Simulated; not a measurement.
# Rb2I6Ge2, a composed functional: a self-consistent calculation at fixed positions

Program: an electronic-structure code (development build), plane waves with its own PAW datasets. The cell is a known structure type with other elements put in, at an estimated volume. It was generated, and needn't be a real material.

## Input

Lengths are in Å, energies in eV and positions fractional. Keys for the starting density, mixing and convergence are left out.

```yaml
crystal:
  lattice:
    - [8.04063, 0.0, 0.0]
    - [-4.020315, 6.963396, 0.0]
    - [0.0, 0.0, 6.825014]
  atoms:
    - { symbol: Rb, position: [0.3333, 0.6667, 0.75] }
    - { symbol: Rb, position: [0.6666, 0.3333, 0.25] }
    - { symbol: I, position: [0.164, 0.328, 0.25] }
    - { symbol: I, position: [0.836, 0.164, 0.75] }
    - { symbol: I, position: [0.672, 0.836, 0.25] }
    - { symbol: I, position: [0.836, 0.672, 0.75] }
    - { symbol: I, position: [0.164, 0.836, 0.25] }
    - { symbol: I, position: [0.328, 0.164, 0.75] }
    - { symbol: Ge, position: [0.0, 0.0, 0.0] }
    - { symbol: Ge, position: [0.0, 0.0, 0.5] }
kpoints:
  mp_grid: { grid: [3, 3, 3], shift: [0.0, 0.0, 0.0] }
magnetization:
  spin_polarized: false
scf:
  occupations: { method: fermi_dirac }
  lower_state_search: "off"
hamiltonian:
  pseudopotentials: { kind: paw }
  xc: { exchange: r2scan, correlation: pbe }
basis:
  ecutwfc: 500
```

## Result

- Free energy: -60333.6427 eV per cell, -6033.3643 eV per atom (its zero depends on the PAW datasets)
- Energy extrapolated to zero smearing: -60333.6427 eV per cell
- Valence electrons: 148
- k-points at the start of the run: 8
- Spin: not polarised

Electrons near each atom are the smooth valence density's integral over a sphere (radii in Å: Rb 1.40, I 1.40, Ge 1.40). The spheres may overlap, only waves up to 11 Å⁻¹ are summed, and the values aren't ionic charges.

| Atom | Electrons |
|---|---|
| Rb 1 | 7.46 |
| Rb 2 | 7.46 |
| I 3 | 15.12 |
| I 4 | 15.12 |
| I 5 | 15.12 |
| I 6 | 15.12 |
| I 7 | 15.12 |
| I 8 | 15.12 |
| Ge 9 | 12.67 |
| Ge 10 | 12.67 |

Long-wave Fourier components of the smooth valence density, as the integral over the cell of the density times exp(-iG·r), in electrons:

| h k l | d, Å | Re | Im |
|---|---|---|---|
| 0 1 0 | 6.963 | 35.1 | 0.00 |
| 1 0 0 | 6.963 | 35.1 | 0.00 |
| 1 -1 0 | 6.963 | 35.1 | 0.00 |
| 0 1 1 | 4.874 | 11.9 | 0.00 |
| 0 1 -1 | 4.874 | -11.9 | 0.00 |
| 1 0 1 | 4.874 | -11.9 | 0.00 |
| 1 0 -1 | 4.874 | 11.9 | 0.00 |
| 1 -1 1 | 4.874 | 11.9 | 0.00 |
| 1 -1 -1 | 4.874 | -11.9 | 0.00 |
| 1 1 0 | 4.020 | 8.04 | 0.00 |
| 1 -2 0 | 4.020 | 8.04 | 0.00 |
| 2 -1 0 | 4.020 | 8.04 | 0.01 |
| 0 2 0 | 3.482 | -18.3 | 0.00 |
| 2 0 0 | 3.482 | -18.3 | 0.00 |

This state isn't known to be the ground state.
